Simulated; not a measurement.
# TiMn2Sb3, PBE: a self-consistent calculation at fixed positions

Program: an electronic-structure code (development build), plane waves with its own PAW datasets. The cell is a known structure type with other elements put in, at an estimated volume. It was generated, and needn't be a real material.

## Input

Lengths are in Å, energies in eV and positions fractional. Keys for the starting density, mixing and convergence are left out.

```yaml
crystal:
  lattice:
    - [3.93286358, 0.0, 0.0]
    - [0.0, 3.93286358, 0.0]
    - [0.0, 0.0, 8.68046474]
  atoms:
    - { symbol: Ti, position: [0.0, 0.0, 0.0] }
    - { symbol: Mn, position: [0.0, 0.5, 0.7365] }
    - { symbol: Mn, position: [0.5, 0.0, 0.2635] }
    - { symbol: Sb, position: [0.5, 0.5, 0.0] }
    - { symbol: Sb, position: [0.0, 0.5, 0.3835] }
    - { symbol: Sb, position: [0.5, 0.0, 0.6165] }
kpoints:
  mp_grid: { grid: [5, 5, 2], shift: [0.5, 0.5, 0.5] }
magnetization:
  spin_polarized: false
scf:
  occupations: { method: fermi_dirac }
hamiltonian:
  pseudopotentials: { kind: paw }
  xc: pbe
basis:
  ecutwfc: 420
```

## Result

- Free energy: -29748.0579 eV per cell, -4958.0097 eV per atom (its zero depends on the PAW datasets)
- Energy extrapolated to zero smearing: -29747.8528 eV per cell
- Valence electrons: 87
- k-points at the start of the run: 6
- Spin: not polarised

Electrons near each atom are the smooth valence density's integral over a sphere (radii in Å: Ti 1.40, Mn 1.40, Sb 1.40). The spheres may overlap, only waves up to 11 Å⁻¹ are summed, and the values aren't ionic charges.

| Atom | Electrons |
|---|---|
| Ti 1 | 10.75 |
| Mn 2 | 14.12 |
| Mn 3 | 14.12 |
| Sb 4 | 13.23 |
| Sb 5 | 12.94 |
| Sb 6 | 12.94 |

Long-wave Fourier components of the smooth valence density, as its integral over the cell times exp(-iG·r), in electrons:

| h k l | d, Å | Re | Im |
|---|---|---|---|
| 0 0 1 | 8.681 | 1.96 | 0.00 |
| 0 0 2 | 4.340 | -1.57 | 0.00 |
| 0 1 0 | 3.933 | -2.00 | 0.00 |
| 1 0 0 | 3.933 | -2.00 | 0.00 |
| 0 1 1 | 3.582 | -1.87 | -9.35 |
| 0 1 -1 | 3.582 | -1.87 | 9.35 |
| 1 0 1 | 3.582 | -1.87 | 9.35 |
| 1 0 -1 | 3.582 | -1.87 | -9.35 |
| 0 1 2 | 2.914 | -1.62 | -13.7 |
| 0 1 -2 | 2.914 | -1.62 | 13.7 |
| 1 0 2 | 2.914 | -1.62 | 13.7 |
| 1 0 -2 | 2.914 | -1.62 | -13.7 |
| 0 0 3 | 2.893 | 30.8 | 0.00 |
| 1 1 0 | 2.781 | -21.2 | 0.00 |

This state isn't known to be the ground state.
